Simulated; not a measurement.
# CmAs, PBE +U: a self-consistent calculation at fixed positions

Program: an electronic-structure code (development build), plane waves with its own PAW datasets. The cell is strained, with displaced atoms. It was generated, and needn't be a real material.

## Input

Lengths are in Å, energies in eV and positions fractional. Keys for the starting density, mixing and convergence are left out.

```yaml
crystal:
  lattice:
    - [0.023375, 2.994803, 3.027105]
    - [2.987139, 0.066568, 2.983911]
    - [2.95873, 2.923201, 0.094977]
  atoms:
    - { symbol: Cm, position: [0.449932, 0.481494, 0.523286] }
    - { symbol: As, position: [0.965707, 0.992062, 0.070756] }
kpoints:
  mp_grid: { grid: [5, 5, 5], shift: [0.0, 0.5, 0.5] }
magnetization:
  spin_polarized: true
scf:
  occupations: { method: fermi_dirac }
hamiltonian:
  pseudopotentials: { kind: paw }
  xc: pbe
  hubbard:
    projectors: all-electron-ortho-atomic
    sites: [{ species: Cm, l: f, u_eff: 5.51 }]
basis:
  ecutwfc: 420
```

## Result

- Free energy: -21052.5629 eV per cell, -10526.2815 eV per atom (its zero depends on the PAW datasets)
- Energy extrapolated to zero smearing: -21052.5609 eV per cell
- Valence electrons: 33
- k-points at the start of the run: 63
- Spin: collinear
- Total spin moment of the cell: about 7.0 μB

Electrons near each atom are the smooth valence density's integral over a sphere (radii in Å: Cm 1.40, As 1.40). The spheres may overlap, only waves up to 11 Å⁻¹ are summed, and the values aren't ionic charges. The spin moments are the program's own, from other spheres that don't overlap.

| Atom | Electrons | Spin moment, μB |
|---|---|---|
| Cm 1 | 15.34 | 6.74 |
| As 2 | 14.31 | -0.12 |

Eigenvalues of the Hubbard occupation matrices (spin up; spin down):

- Cm 1 5f: 0.99 1.00 1.00 1.00 1.00 1.00 1.00; 0.00 0.01 0.01 0.01 0.01 0.01 0.02

Long-wave Fourier components of the smooth valence density, as its integral over the cell times exp(-iG·r), in electrons:

| h k l | d, Å | Re | Im |
|---|---|---|---|
| 1 1 1 | 3.475 | 0.45 | -5.07 |
| 1 0 0 | 3.439 | 0.50 | -0.99 |
| 0 1 0 | 3.371 | 0.33 | -0.69 |
| 0 0 1 | 3.329 | -0.64 | -3.13 |
| 0 1 1 | 2.961 | 18.6 | -4.16 |
| 1 1 0 | 2.955 | 18.2 | 6.53 |
| 1 0 1 | 2.923 | 18.8 | -0.74 |
| 2 1 1 | 2.129 | 12.6 | 3.70 |
| 1 2 1 | 2.110 | 13.0 | 1.37 |
| 1 -1 0 | 2.083 | 13.0 | 2.37 |
| 1 1 2 | 2.078 | 11.8 | -3.52 |
| 1 0 -1 | 2.074 | 11.0 | 7.11 |
| 0 1 -1 | 2.031 | 11.8 | 4.88 |
| 2 2 1 | 1.813 | 2.93 | -2.43 |

This state isn't known to be the ground state. An open f shell has many self-consistent states, and a run often ends in a higher one.
